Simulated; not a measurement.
# Ga5UCo, PBE: a self-consistent calculation at fixed positions

Program: an electronic-structure code (development build), plane waves with its own PAW datasets. The cell matches entry 1527879 of the Crystallography Open Database, at 1.010 times its volume per atom.

## Input

Lengths are in Å, energies in eV and positions fractional. Keys for the starting density, mixing and convergence are left out.

```yaml
crystal:
  lattice:
    - [4.2471764, 0.0, 0.0]
    - [0.0, 4.2471764, 0.0]
    - [0.0, 0.0, 6.74551546]
  atoms:
    - { symbol: Ga, position: [0.0, 0.5, 0.3048], spin: 0.0 }
    - { symbol: Ga, position: [0.5, 0.0, 0.3048], spin: 0.0 }
    - { symbol: Ga, position: [0.0, 0.5, 0.6952], spin: 0.0 }
    - { symbol: Ga, position: [0.5, 0.0, 0.6952], spin: 0.0 }
    - { symbol: U, position: [0.0, 0.0, 0.0], spin: 2.0 }
    - { symbol: Co, position: [0.0, 0.0, 0.5], spin: -3.0 }
    - { symbol: Ga, position: [0.5, 0.5, 0.0], spin: 0.0 }
kpoints:
  mp_grid: { grid: [4, 4, 3], shift: [0.0, 0.0, 0.0] }
magnetization:
  spin_polarized: true
scf:
  occupations: { method: methfessel_paxton, width: 0.013 }
hamiltonian:
  pseudopotentials: { kind: paw }
  xc: pbe
basis:
  ecutwfc: 420
```

## Result

- Free energy: -38134.0796 eV per cell, -5447.7257 eV per atom (its zero depends on the PAW datasets)
- Energy extrapolated to zero smearing: -38134.0796 eV per cell
- Valence electrons: 96
- k-points at the start of the run: 12
- Spin: collinear
- Total spin moment of the cell: about 0.2 μB

Electrons near each atom are the smooth valence density's integral over a sphere (radii in Å: Ga 1.40, U 1.40, Co 1.39). The spheres may overlap, only waves up to 11 Å⁻¹ are summed, and the values aren't ionic charges. The spin moments are the program's own, from other spheres that don't overlap.

| Atom | Electrons | Spin moment, μB |
|---|---|---|
| Ga 1 | 12.15 | 0.00 |
| Ga 2 | 12.15 | 0.00 |
| Ga 3 | 12.15 | 0.00 |
| Ga 4 | 12.15 | 0.00 |
| U 5 | 10.88 | 0.21 |
| Co 6 | 16.99 | -0.05 |
| Ga 7 | 12.02 | 0.00 |

Long-wave Fourier components of the smooth valence density, as the integral over the cell of the density times exp(-iG·r), in electrons:

| h k l | d, Å | Re | Im |
|---|---|---|---|
| 0 0 1 | 6.745 | -8.65 | 0.00 |
| 0 1 0 | 4.247 | 12.5 | 0.00 |
| 1 0 0 | 4.247 | 12.5 | 0.00 |
| 0 1 1 | 3.594 | -16.7 | 0.00 |
| 0 1 -1 | 3.594 | -16.7 | 0.00 |
| 1 0 1 | 3.594 | -16.7 | 0.00 |
| 1 0 -1 | 3.594 | -16.7 | 0.00 |
| 0 0 2 | 3.373 | -0.23 | 0.00 |
| 1 1 0 | 3.003 | -9.33 | 0.00 |
| 1 -1 0 | 3.003 | -9.33 | 0.00 |
| 1 1 1 | 2.744 | 12.7 | 0.00 |
| 1 1 -1 | 2.744 | 12.7 | 0.00 |
| 1 -1 1 | 2.744 | 12.7 | 0.00 |
| 1 -1 -1 | 2.744 | 12.7 | 0.00 |

This state isn't known to be the ground state. An open f shell has many self-consistent states, and a run often ends in a higher one.
